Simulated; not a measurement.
# Ga2F6, r2SCAN: a self-consistent calculation at fixed positions

Program: an electronic-structure code (development build), plane waves with its own PAW datasets. The cell is strained, with displaced atoms. It was generated, and needn't be a real material.

## Input

Lengths are in Å, energies in eV and positions fractional. Keys for the starting density, mixing and convergence are left out.

```yaml
crystal:
  lattice:
    - [4.97188, -0.00394, -0.046033]
    - [-2.489353, 4.306365, 0.068925]
    - [-2.526847, 1.482566, 4.360581]
  atoms:
    - { symbol: Ga, position: [0.959824, 0.958625, 0.025899] }
    - { symbol: Ga, position: [0.551724, 0.532884, 0.495952] }
    - { symbol: F, position: [0.220922, 0.69779, 0.253419] }
    - { symbol: F, position: [0.301541, 0.307916, 0.133575] }
    - { symbol: F, position: [0.792481, 0.883041, 0.279515] }
    - { symbol: F, position: [0.794008, 0.290876, 0.786417] }
    - { symbol: F, position: [0.583184, 0.741779, 0.732355] }
    - { symbol: F, position: [0.235923, 0.151896, 0.726198] }
kpoints:
  mp_grid: { grid: [5, 5, 4], shift: [0.5, 0.5, 0.0] }
magnetization:
  spin_polarized: false
scf:
  occupations: { method: gaussian, width: 0.0735 }
  lower_state_search: "off"
hamiltonian:
  pseudopotentials: { kind: paw }
  xc: r2scan
basis:
  ecutwfc: 500
```

## Result

- Free energy: -12442.2506 eV per cell, -1555.2813 eV per atom (its zero depends on the PAW datasets)
- Energy extrapolated to zero smearing: -12442.2506 eV per cell
- Valence electrons: 68
- k-points at the start of the run: 51
- Spin: not polarised

Electrons near each atom are the smooth valence density's integral over a sphere (radii in Å: Ga 1.40, F 0.96). The spheres may overlap, only waves up to 11 Å⁻¹ are summed, and the values aren't ionic charges.

| Atom | Electrons |
|---|---|
| Ga 1 | 13.79 |
| Ga 2 | 13.64 |
| F 3 | 6.84 |
| F 4 | 6.79 |
| F 5 | 6.92 |
| F 6 | 6.88 |
| F 7 | 6.77 |
| F 8 | 6.75 |

Long-wave Fourier components of the smooth valence density, as its integral over the cell times exp(-iG·r), in electrons:

| h k l | d, Å | Re | Im |
|---|---|---|---|
| 0 0 1 | 4.321 | 2.60 | -0.37 |
| 1 -1 -1 | 4.120 | -1.45 | 3.38 |
| 1 0 0 | 4.077 | -2.17 | 2.41 |
| 0 1 0 | 4.059 | 2.00 | 3.88 |
| 0 1 1 | 3.621 | 25.9 | -5.82 |
| 1 0 -1 | 3.593 | 24.2 | 1.95 |
| 1 -1 0 | 3.544 | 26.5 | 5.17 |
| 1 -1 -2 | 2.623 | 14.9 | 3.99 |
| 1 0 1 | 2.582 | 9.44 | -7.71 |
| 0 1 -1 | 2.563 | 4.58 | -4.04 |
| 1 -2 -1 | 2.486 | 0.71 | -2.24 |
| 2 -1 -1 | 2.486 | -2.68 | 0.47 |
| 1 1 0 | 2.484 | 10.5 | -0.29 |
| 0 1 2 | 2.242 | -6.32 | -1.42 |

This state isn't known to be the ground state.
